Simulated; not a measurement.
# HoGe5NCr6, PBE: a self-consistent calculation at fixed positions

Program: an electronic-structure code (development build), plane waves with its own PAW datasets. The cell is a crystal's, with a point defect. It was generated, and needn't be a real material.

## Input

Lengths are in Å, energies in eV and positions fractional. Keys for the starting density, mixing and convergence are left out.

```yaml
crystal:
  lattice:
    - [2.484779, 4.300824, 0.006771]
    - [-2.484448, 4.300633, -5.1e-05]
    - [0.010946, 0.006226, 7.971016]
  atoms:
    - { symbol: Ho, position: [0.042574, 0.982845, 0.988171] }
    - { symbol: Ge, position: [0.320226, 0.348846, 0.496949] }
    - { symbol: Ge, position: [0.676262, 0.668745, 0.492454] }
    - { symbol: "N", position: [0.409045, 0.283977, 0.008997] }
    - { symbol: Ge, position: [0.683737, 0.690053, 0.024167] }
    - { symbol: Ge, position: [0.990319, 0.030831, 0.340395] }
    - { symbol: Ge, position: [0.977447, 0.018456, 0.634874] }
    - { symbol: Cr, position: [0.45534, 0.507145, 0.239699] }
    - { symbol: Cr, position: [0.510329, 0.981792, 0.25583] }
    - { symbol: Cr, position: [0.980243, 0.506154, 0.266655] }
    - { symbol: Cr, position: [0.008524, 0.520439, 0.736504] }
    - { symbol: Cr, position: [0.493533, 0.985317, 0.740941] }
    - { symbol: Cr, position: [0.565079, 0.533546, 0.763828] }
kpoints:
  mp_grid: { grid: [4, 4, 3], shift: [0.5, 0.0, 0.5] }
magnetization:
  spin_polarized: false
scf:
  occupations: { method: fermi_dirac }
  lower_state_search: "off"
hamiltonian:
  pseudopotentials: { kind: paw }
  xc: pbe
basis:
  ecutwfc: 420
```

## Result

- Free energy: -53439.1181 eV per cell, -4110.7014 eV per atom (its zero depends on the PAW datasets)
- Energy extrapolated to zero smearing: -53438.6823 eV per cell
- Valence electrons: 180
- k-points at the start of the run: 24
- Spin: not polarised

Electrons near each atom are the smooth valence density's integral over a sphere (radii in Å: Ho 1.40, Ge 1.40, N 1.02, Cr 1.40). The spheres may overlap, only waves up to 11 Å⁻¹ are summed, and the values aren't ionic charges.

| Atom | Electrons |
|---|---|
| Ho 1 | 19.16 |
| Ge 2 | 13.49 |
| Ge 3 | 13.69 |
| N 4 | 4.51 |
| Ge 5 | 13.66 |
| Ge 6 | 13.46 |
| Ge 7 | 13.35 |
| Cr 8 | 13.95 |
| Cr 9 | 14.19 |
| Cr 10 | 14.28 |
| Cr 11 | 14.04 |
| Cr 12 | 14.11 |
| Cr 13 | 14.16 |

Long-wave Fourier components of the smooth valence density, as its integral over the cell times exp(-iG·r), in electrons:

| h k l | d, Å | Re | Im |
|---|---|---|---|
| 0 0 1 | 7.971 | -6.59 | -2.93 |
| 1 0 0 | 4.303 | -0.66 | 8.58 |
| 0 1 0 | 4.303 | -0.71 | 12.8 |
| 1 1 0 | 4.301 | -7.18 | -12.7 |
| 0 0 2 | 3.986 | -18.9 | -0.41 |
| 1 0 1 | 3.792 | -1.47 | 4.27 |
| 0 1 -1 | 3.789 | 10.7 | 7.59 |
| 1 1 1 | 3.787 | 13.7 | -6.48 |
| 0 1 1 | 3.784 | 7.01 | 10.9 |
| 1 1 -1 | 3.783 | 4.97 | -7.15 |
| 1 0 -1 | 3.781 | 4.23 | 0.69 |
| 1 0 2 | 2.929 | 12.2 | 2.96 |
| 0 1 -2 | 2.926 | 9.59 | 1.86 |
| 1 1 2 | 2.925 | 12.4 | 2.21 |

This state isn't known to be the ground state.
